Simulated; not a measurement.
# Hg2Yb2, PBE: a self-consistent calculation at fixed positions

Program: an electronic-structure code (development build), plane waves with its own PAW datasets. The cell matches entry 1523868 of the Crystallography Open Database, at 0.979 times its volume per atom.

## Input

Lengths are in Å, energies in eV and positions fractional. Keys for the starting density, mixing and convergence are left out.

```yaml
crystal:
  lattice:
    - [3.70498971, 0.0, 0.0]
    - [0.0, 7.40997942, 0.0]
    - [0.0, 0.0, 3.70498971]
  atoms:
    - { symbol: Hg, position: [0.0, 0.0, 0.0] }
    - { symbol: Hg, position: [0.0, 0.5, 0.0] }
    - { symbol: Yb, position: [0.5, 0.25, 0.5] }
    - { symbol: Yb, position: [0.5, 0.75, 0.5] }
kpoints:
  mp_grid: { grid: [5, 3, 5], shift: [0.5, 0.5, 0.5] }
magnetization:
  spin_polarized: true
scf:
  occupations: { method: gaussian, width: 0.0715 }
hamiltonian:
  pseudopotentials: { kind: paw }
  xc: pbe
basis:
  ecutwfc: 420
```

## Result

- Free energy: -55219.0900 eV per cell, -13804.7725 eV per atom (its zero depends on the PAW datasets)
- Energy extrapolated to zero smearing: -55219.0846 eV per cell
- Valence electrons: 88
- k-points at the start of the run: 12
- Spin: collinear, with every site's spin moment under 0.01 μB

Electrons near each atom are the smooth valence density's integral over a sphere (radii in Å: Hg 1.40, Yb 1.40). The spheres may overlap, only waves up to 11 Å⁻¹ are summed, and the values aren't ionic charges.

| Atom | Electrons |
|---|---|
| Hg 1 | 18.67 |
| Hg 2 | 18.67 |
| Yb 3 | 22.04 |
| Yb 4 | 22.04 |

Long-wave Fourier components of the smooth valence density, as its integral over the cell times exp(-iG·r), in electrons:

| h k l | d, Å | Re | Im |
|---|---|---|---|
| 0 0 1 | 3.705 | -7.53 | 0.00 |
| 0 2 0 | 3.705 | -7.54 | 0.00 |
| 1 0 0 | 3.705 | -7.53 | 0.00 |
| 0 2 1 | 2.620 | 52.1 | 0.00 |
| 0 2 -1 | 2.620 | 52.1 | 0.00 |
| 1 0 1 | 2.620 | 52.1 | 0.00 |
| 1 0 -1 | 2.620 | 52.1 | 0.00 |
| 1 2 0 | 2.620 | 52.1 | 0.00 |
| 1 -2 0 | 2.620 | 52.1 | 0.00 |
| 1 2 1 | 2.139 | -8.66 | 0.00 |
| 1 2 -1 | 2.139 | -8.66 | 0.00 |
| 1 -2 1 | 2.139 | -8.66 | 0.00 |
| 1 -2 -1 | 2.139 | -8.66 | 0.00 |
| 0 0 2 | 1.853 | 35.4 | 0.00 |

This state isn't known to be the ground state.
